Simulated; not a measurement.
# CsCrP2S7Se, PBE: a self-consistent calculation at fixed positions

Program: an electronic-structure code (development build), plane waves with its own PAW datasets. The cell is a crystal's, with a point defect. It was generated, and needn't be a real material.

## Input

Lengths are in Å, energies in eV and positions fractional. Keys for the starting density, mixing and convergence are left out.

```yaml
crystal:
  lattice:
    - [4.357549, 4.785471, 0.105001]
    - [4.414411, -4.836618, 0.165692]
    - [0.697753, 0.037244, -6.965669]
  atoms:
    - { symbol: Cs, position: [0.899912, 0.097798, 0.011144] }
    - { symbol: Cr, position: [0.46349, 0.479581, 0.473909] }
    - { symbol: P, position: [0.925704, 0.679685, 0.593936] }
    - { symbol: P, position: [0.328712, 0.105607, 0.453352] }
    - { symbol: S, position: [0.703318, 0.646002, 0.799149] }
    - { symbol: S, position: [0.372025, 0.306744, 0.236763] }
    - { symbol: S, position: [0.845946, 0.558703, 0.325619] }
    - { symbol: S, position: [0.524541, 0.148129, 0.699898] }
    - { symbol: S, position: [0.192004, 0.526631, 0.746675] }
    - { symbol: S, position: [0.465004, 0.858275, 0.275585] }
    - { symbol: S, position: [0.994572, 0.006725, 0.453926] }
    - { symbol: Se, position: [0.383276, 0.839064, 0.762249] }
kpoints:
  mp_grid: { grid: [3, 3, 3], shift: [0.5, 0.5, 0.0] }
magnetization:
  spin_polarized: false
scf:
  occupations: { method: fermi_dirac }
  lower_state_search: "off"
hamiltonian:
  pseudopotentials: { kind: paw }
  xc: pbe
total_charge: -1
basis:
  ecutwfc: 420
```

## Result

- Free energy: -22336.1739 eV per cell, -1861.3478 eV per atom (its zero depends on the PAW datasets)
- Energy extrapolated to zero smearing: -22336.0070 eV per cell
- Valence electrons: 92
- k-points at the start of the run: 14
- Spin: not polarised

Electrons near each atom are the smooth valence density's integral over a sphere (radii in Å: Cs 1.40, Cr 1.40, P 1.39, S 1.32, Se 1.40). The spheres may overlap, only waves up to 11 Å⁻¹ are summed, and the values aren't ionic charges.

| Atom | Electrons |
|---|---|
| Cs 1 | 6.72 |
| Cr 2 | 13.33 |
| P 3 | 5.06 |
| P 4 | 5.29 |
| S 5 | 5.54 |
| S 6 | 5.71 |
| S 7 | 5.33 |
| S 8 | 5.52 |
| S 9 | 5.35 |
| S 10 | 5.21 |
| S 11 | 5.34 |
| Se 12 | 15.30 |

Long-wave Fourier components of the smooth valence density, as its integral over the cell times exp(-iG·r), in electrons:

| h k l | d, Å | Re | Im |
|---|---|---|---|
| 0 0 1 | 6.984 | -19.6 | 11.7 |
| 0 1 0 | 6.517 | -1.04 | 9.51 |
| 1 0 0 | 6.435 | -21.1 | -9.80 |
| 1 0 1 | 4.877 | 16.0 | -0.34 |
| 0 1 1 | 4.871 | -3.08 | 3.39 |
| 1 -1 0 | 4.811 | 3.58 | 0.05 |
| 0 1 -1 | 4.665 | 24.6 | -4.60 |
| 1 0 -1 | 4.599 | 4.20 | 12.0 |
| 1 1 0 | 4.377 | 4.90 | -6.24 |
| 1 -1 1 | 3.984 | -15.1 | -6.50 |
| 1 -1 -1 | 3.940 | -7.07 | 25.1 |
| 1 1 1 | 3.830 | 2.55 | -4.85 |
| 1 1 -1 | 3.599 | -10.0 | -5.12 |
| 0 0 2 | 3.492 | -9.70 | 8.62 |

This state isn't known to be the ground state.
